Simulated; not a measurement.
# Ge4Tb2Co2, PBE: a self-consistent calculation at fixed positions

Program: an electronic-structure code (development build), plane waves with its own PAW datasets. The cell is a known structure type with other elements put in, at an estimated volume. It was generated, and needn't be a real material.

## Input

Lengths are in Å, energies in eV and positions fractional. Keys for the starting density, mixing and convergence are left out.

```yaml
crystal:
  lattice:
    - [4.097057, 0.0, 0.0]
    - [2.048528, -8.253932, 0.0]
    - [0.0, 0.0, -4.0271]
  atoms:
    - { symbol: Ge, position: [0.2638, 0.4724, 0.25] }
    - { symbol: Ge, position: [0.7362, 0.5276, 0.75] }
    - { symbol: Tb, position: [0.1117, 0.7766, 0.75] }
    - { symbol: Tb, position: [0.8883, 0.2234, 0.25] }
    - { symbol: Ge, position: [0.4456, 0.1088, 0.75] }
    - { symbol: Ge, position: [0.5544, 0.8912, 0.25] }
    - { symbol: Co, position: [0.6827, 0.6346, 0.25] }
    - { symbol: Co, position: [0.3173, 0.3654, 0.75] }
kpoints:
  mp_grid: { grid: [5, 2, 5], shift: [0.0, 0.5, 0.0] }
magnetization:
  spin_polarized: false
scf:
  occupations: { method: fermi_dirac }
  lower_state_search: "off"
hamiltonian:
  pseudopotentials: { kind: paw }
  xc: pbe
basis:
  ecutwfc: 420
```

## Result

- Free energy: -47313.3941 eV per cell, -5914.1743 eV per atom (its zero depends on the PAW datasets)
- Energy extrapolated to zero smearing: -47312.5606 eV per cell
- Valence electrons: 128
- k-points at the start of the run: 15
- Spin: not polarised

Electrons near each atom are the smooth valence density's integral over a sphere (radii in Å: Ge 1.40, Tb 1.40, Co 1.39). The spheres may overlap, only waves up to 11 Å⁻¹ are summed, and the values aren't ionic charges.

| Atom | Electrons |
|---|---|
| Ge 1 | 13.46 |
| Ge 2 | 13.46 |
| Tb 3 | 16.92 |
| Tb 4 | 16.92 |
| Ge 5 | 13.21 |
| Ge 6 | 13.21 |
| Co 7 | 17.45 |
| Co 8 | 17.45 |

Long-wave Fourier components of the smooth valence density, as its integral over the cell times exp(-iG·r), in electrons:

| h k l | d, Å | Re | Im |
|---|---|---|---|
| 0 1 0 | 8.254 | -21.3 | 0.00 |
| 0 2 0 | 4.127 | -4.76 | 0.00 |
| 1 1 0 | 3.976 | -13.2 | 0.00 |
| 1 0 0 | 3.976 | -13.2 | 0.00 |
| 0 1 1 | 3.619 | 4.40 | 0.00 |
| 0 1 -1 | 3.619 | -4.40 | 0.00 |
| 1 2 0 | 3.286 | 7.36 | 0.00 |
| 1 -1 0 | 3.286 | 7.36 | 0.00 |
| 0 2 1 | 2.882 | -6.97 | 0.00 |
| 0 2 -1 | 2.882 | 6.97 | 0.00 |
| 1 0 1 | 2.829 | 24.3 | 0.00 |
| 1 0 -1 | 2.829 | -24.3 | 0.00 |
| 1 1 1 | 2.829 | -24.3 | 0.00 |
| 1 1 -1 | 2.829 | 24.3 | 0.00 |

This state isn't known to be the ground state.
